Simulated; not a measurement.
# Si2Ho, PBE: a self-consistent calculation at fixed positions

Program: an electronic-structure code (development build), plane waves with its own PAW datasets. The cell is a known structure type with other elements put in, at an estimated volume. It was generated, and needn't be a real material.

## Input

Lengths are in Å, energies in eV and positions fractional. Keys for the starting density, mixing and convergence are left out.

```yaml
crystal:
  lattice:
    - [3.782811, 0.0, 0.0]
    - [-1.891405, 3.276011, 0.0]
    - [0.0, 0.0, 4.396177]
  atoms:
    - { symbol: Si, position: [0.3333, 0.6667, 0.5] }
    - { symbol: Si, position: [0.6666, 0.3333, 0.5] }
    - { symbol: Ho, position: [0.0, 0.0, 0.0] }
kpoints:
  mp_grid: { grid: [6, 6, 4], shift: [0.0, 0.0, 0.0] }
magnetization:
  spin_polarized: false
scf:
  occupations: { method: fermi_dirac }
  lower_state_search: "off"
hamiltonian:
  pseudopotentials: { kind: paw }
  xc: pbe
basis:
  ecutwfc: 420
```

## Result

- Free energy: -12589.9652 eV per cell, -4196.6551 eV per atom (its zero depends on the PAW datasets)
- Energy extrapolated to zero smearing: -12589.6626 eV per cell
- Valence electrons: 29
- k-points at the start of the run: 39
- Spin: not polarised

Electrons near each atom are the smooth valence density's integral over a sphere (radii in Å: Si 1.40, Ho 1.40). The spheres may overlap, only waves up to 11 Å⁻¹ are summed, and the values aren't ionic charges.

| Atom | Electrons |
|---|---|
| Si 1 | 3.96 |
| Si 2 | 3.96 |
| Ho 3 | 19.03 |

Long-wave Fourier components of the smooth valence density, as its integral over the cell times exp(-iG·r), in electrons:

| h k l | d, Å | Re | Im |
|---|---|---|---|
| 0 0 1 | 4.396 | 12.2 | 0.00 |
| 0 1 0 | 3.276 | 13.0 | 0.00 |
| 1 0 0 | 3.276 | 13.0 | 0.00 |
| 1 -1 0 | 3.276 | 13.0 | 0.00 |
| 0 1 1 | 2.627 | 13.0 | 0.00 |
| 0 1 -1 | 2.627 | 13.0 | 0.00 |
| 1 0 1 | 2.627 | 13.0 | 0.00 |
| 1 0 -1 | 2.627 | 13.0 | 0.00 |
| 1 -1 1 | 2.627 | 13.0 | 0.00 |
| 1 -1 -1 | 2.627 | 13.0 | 0.00 |
| 0 0 2 | 2.198 | 10.9 | 0.00 |
| 1 -2 0 | 1.891 | 8.62 | 0.00 |
| 1 1 0 | 1.891 | 8.62 | 0.00 |
| 2 -1 0 | 1.891 | 8.62 | 0.00 |

This state isn't known to be the ground state.
